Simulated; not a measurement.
# EuKSe2, r2SCAN with spin-orbit coupling: a self-consistent calculation at fixed positions

Program: an electronic-structure code (development build), plane waves with its own PAW datasets. The cell is a known structure type with other elements put in, then strained and with its atoms displaced. It was generated, and needn't be a real material.

## Input

Lengths are in Å, energies in eV and positions fractional. Keys for the starting density, mixing and convergence are left out.

```yaml
crystal:
  lattice:
    - [4.286196, 0.020964, 0.02955]
    - [-2.124943, 3.695294, -0.105824]
    - [-2.084599, 1.038173, 7.246939]
  atoms:
    - { symbol: Eu, position: [0.520403, 0.488616, 0.511307], spin: 7, spin_axis: [-0.27386, 0.13639, 0.95205] }
    - { symbol: K, position: [0.979117, 0.992082, 0.997579] }
    - { symbol: Se, position: [0.255914, 0.784846, 0.703159] }
    - { symbol: Se, position: [0.766411, 0.247289, 0.29698] }
kpoints:
  mp_grid: { grid: [5, 5, 3], shift: [0.0, 0.0, 0.0] }
magnetization:
  noncollinear: true
  spin_orbit: true
scf:
  occupations: { method: cold, width: 0.017 }
hamiltonian:
  pseudopotentials: { kind: paw_fr }
  xc: r2scan
basis:
  ecutwfc: 500
```

## Result

- Free energy: -21260.6520 eV per cell, -5315.1630 eV per atom (its zero depends on the PAW datasets)
- Energy extrapolated to zero smearing: -21260.6521 eV per cell
- Valence electrons: 58
- k-points at the start of the run: 75
- Spin: spinor wavefunctions
- Total spin moment of the cell: about (-1.6, 0.8, 5.7) μB

Electrons near each atom are the smooth valence density's integral over a sphere (radii in Å: Eu 1.40, K 1.40, Se 1.40). The spheres may overlap, only waves up to 11 Å⁻¹ are summed, and the values aren't ionic charges. The spin moments are the program's own, under a smooth weight round each atom that overlaps its neighbours', so an atom can show some of a neighbour's spin and they needn't add up to the total.

| Atom | Electrons | Spin moment (x, y, z), μB |
|---|---|---|
| Eu 1 | 14.74 | -1.66, 0.83, 5.79 |
| K 2 | 7.85 | 0.00, 0.00, -0.01 |
| Se 3 | 15.19 | 0.03, -0.02, -0.11 |
| Se 4 | 15.13 | 0.04, -0.02, -0.14 |

Long-wave Fourier components of the smooth valence density, as its integral over the cell times exp(-iG·r), in electrons:

| h k l | d, Å | Re | Im |
|---|---|---|---|
| 0 0 1 | 7.285 | -15.8 | 1.17 |
| 0 1 0 | 3.681 | -2.38 | -0.79 |
| 1 0 0 | 3.665 | -4.44 | 2.13 |
| 0 0 2 | 3.642 | -3.49 | -1.39 |
| 1 -1 -1 | 3.619 | -1.64 | 1.95 |
| 1 0 -1 | 3.540 | -6.66 | 1.67 |
| 1 -1 0 | 3.539 | -7.43 | -2.45 |
| 0 1 1 | 3.454 | -6.95 | 2.76 |
| 0 1 -1 | 3.139 | 35.8 | -0.48 |
| 1 0 1 | 3.060 | 35.7 | -2.68 |
| 1 -1 -2 | 3.007 | 34.5 | 0.34 |
| 1 -1 1 | 2.874 | 5.05 | 3.24 |
| 1 0 -2 | 2.853 | 6.74 | -0.41 |
| 0 1 2 | 2.757 | 5.08 | 0.03 |

This state isn't known to be the ground state.
